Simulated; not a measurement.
# Ca2Co2Ga4, PBE: a self-consistent calculation at fixed positions

Program: an electronic-structure code (development build), plane waves with its own PAW datasets. The cell is a known structure type with other elements put in, then strained and with its atoms displaced. It was generated, and needn't be a real material.

## Input

Lengths are in Å, energies in eV and positions fractional. Keys for the starting density, mixing and convergence are left out.

```yaml
crystal:
  lattice:
    - [4.122722, 0.022547, -0.07375]
    - [2.032568, -5.250156, -0.106525]
    - [0.126483, -0.093538, -7.013801]
  atoms:
    - { symbol: Ca, position: [0.459268, 0.101424, 0.253992] }
    - { symbol: Ca, position: [0.56191, 0.883701, 0.748777] }
    - { symbol: Co, position: [0.257098, 0.442572, 0.754221], spin: 3, spin_axis: [0.02316, 0.45268, -0.89137] }
    - { symbol: Co, position: [0.716838, 0.558151, 0.255169], spin: 3, spin_axis: [0.97988, 0.19543, -0.04063] }
    - { symbol: Ga, position: [0.147674, 0.689683, 0.450142] }
    - { symbol: Ga, position: [0.831858, 0.335308, 0.938342] }
    - { symbol: Ga, position: [0.828183, 0.327067, 0.557708] }
    - { symbol: Ga, position: [0.156532, 0.669719, 0.059925] }
kpoints:
  mp_grid: { grid: [5, 4, 3], shift: [0.0, 0.5, 0.0] }
magnetization:
  noncollinear: true
  spin_orbit: false
scf:
  occupations: { method: cold, width: 0.0436 }
hamiltonian:
  pseudopotentials: { kind: paw }
  xc: pbe
basis:
  ecutwfc: 420
```

## Result

- Free energy: -29020.7735 eV per cell, -3627.5967 eV per atom (its zero depends on the PAW datasets)
- Energy extrapolated to zero smearing: -29020.7730 eV per cell
- Valence electrons: 106
- k-points at the start of the run: 30
- Spin: spinor wavefunctions
- Total spin moment of the cell: about (1.0, 0.2, 0.0) μB

Electrons near each atom are the smooth valence density's integral over a sphere (radii in Å: Ca 1.40, Co 1.39, Ga 1.40). The spheres may overlap, only waves up to 11 Å⁻¹ are summed, and the values aren't ionic charges. The spin moments are the program's own, under a smooth weight round each atom that overlaps its neighbours', so an atom can show some of a neighbour's spin and they needn't add up to the total.

| Atom | Electrons | Spin moment (x, y, z), μB |
|---|---|---|
| Ca 1 | 8.48 | 0.00, 0.00, 0.00 |
| Ca 2 | 8.50 | 0.00, 0.00, 0.00 |
| Co 3 | 16.77 | 0.36, 0.07, -0.01 |
| Co 4 | 16.72 | 0.48, 0.09, -0.01 |
| Ga 5 | 12.08 | 0.01, 0.00, 0.00 |
| Ga 6 | 12.13 | 0.01, 0.00, 0.00 |
| Ga 7 | 12.10 | 0.01, 0.00, 0.00 |
| Ga 8 | 12.10 | 0.01, 0.00, 0.00 |

Long-wave Fourier components of the smooth valence density, as its integral over the cell times exp(-iG·r), in electrons:

| h k l | d, Å | Re | Im |
|---|---|---|---|
| 0 0 1 | 7.008 | -0.75 | 0.69 |
| 0 1 0 | 5.260 | -37.2 | 1.33 |
| 0 1 1 | 4.262 | 13.0 | -1.81 |
| 0 1 -1 | 4.154 | -16.0 | 0.51 |
| 1 0 0 | 3.852 | 5.45 | 1.79 |
| 1 1 0 | 3.822 | 1.76 | 0.19 |
| 0 0 2 | 3.504 | -10.3 | 1.24 |
| 1 1 1 | 3.418 | -11.1 | -1.06 |
| 1 0 1 | 3.410 | 11.0 | 1.04 |
| 1 0 -1 | 3.342 | -11.2 | -3.16 |
| 1 1 -1 | 3.296 | 8.74 | 2.18 |
| 0 1 2 | 2.953 | 3.32 | -0.07 |
| 0 1 -2 | 2.881 | 1.79 | 1.20 |
| 1 -1 0 | 2.686 | -28.0 | -1.51 |

This state isn't known to be the ground state.
